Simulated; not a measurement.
# TiSb3Hg, a composed functional: a self-consistent calculation at fixed positions

Program: an electronic-structure code (development build), plane waves with its own PAW datasets. The cell is a known structure type with other elements put in, at an estimated volume. It was generated, and needn't be a real material.

## Input

Lengths are in Å, energies in eV and positions fractional. Keys for the starting density, mixing and convergence are left out.

```yaml
crystal:
  lattice:
    - [4.774072, 0.0, 0.0]
    - [0.0, 4.774072, 0.0]
    - [0.0, 0.0, 4.774072]
  atoms:
    - { symbol: Ti, position: [0.5, 0.5, 0.5] }
    - { symbol: Sb, position: [0.5, 0.5, 0.0] }
    - { symbol: Sb, position: [0.0, 0.5, 0.5] }
    - { symbol: Sb, position: [0.5, 0.0, 0.5] }
    - { symbol: Hg, position: [0.0, 0.0, 0.0] }
kpoints:
  mp_grid: { grid: [2, 2, 2], shift: [0, 0, 0] }
magnetization:
  spin_polarized: false
scf:
  occupations: { method: methfessel_paxton, width: 0.0448 }
hamiltonian:
  pseudopotentials: { kind: paw }
  xc:
    exchange: pbe
    correlation: pbe
    exx: [{ coeff: 0.32, omega: 1.182 }, { coeff: 0.125 }]
basis:
  ecutwfc: 420
```

## Result

The hybrid ran on the mesh above. Its free energy and density were then corrected to a 4×4×4 mesh, by adding the change that a PBE run showed between the two meshes.

- Free energy: -35778.7913 eV per cell, -7155.7583 eV per atom (its zero depends on the PAW datasets)
- Valence electrons: 77
- k-points at the start of the run: 4
- Spin: not polarised

Electrons near each atom are the smooth valence density's integral over a sphere (radii in Å: Ti 1.40, Sb 1.40, Hg 1.40). The spheres may overlap, only waves up to 11 Å⁻¹ are summed, and the values aren't ionic charges.

| Atom | Electrons |
|---|---|
| Ti 1 | 12.26 |
| Sb 2 | 13.31 |
| Sb 3 | 13.31 |
| Sb 4 | 13.31 |
| Hg 5 | 18.60 |

Long-wave Fourier components of the smooth valence density, as its integral over the cell times exp(-iG·r), in electrons:

| h k l | d, Å | Re | Im |
|---|---|---|---|
| 0 0 1 | 4.774 | -5.22 | 0.00 |
| 0 1 0 | 4.774 | -5.22 | 0.00 |
| 1 0 0 | 4.774 | -5.22 | 0.00 |
| 0 1 1 | 3.376 | 12.2 | 0.00 |
| 0 1 -1 | 3.376 | 12.2 | 0.00 |
| 1 0 1 | 3.376 | 12.2 | 0.00 |
| 1 0 -1 | 3.376 | 12.2 | 0.00 |
| 1 1 0 | 3.376 | 12.2 | 0.00 |
| 1 -1 0 | 3.376 | 12.2 | 0.00 |
| 1 1 1 | 2.756 | 29.4 | 0.00 |
| 1 1 -1 | 2.756 | 29.4 | 0.00 |
| 1 -1 1 | 2.756 | 29.4 | 0.00 |
| 1 -1 -1 | 2.756 | 29.4 | 0.00 |
| 0 0 2 | 2.387 | 37.2 | 0.00 |

This state isn't known to be the ground state.
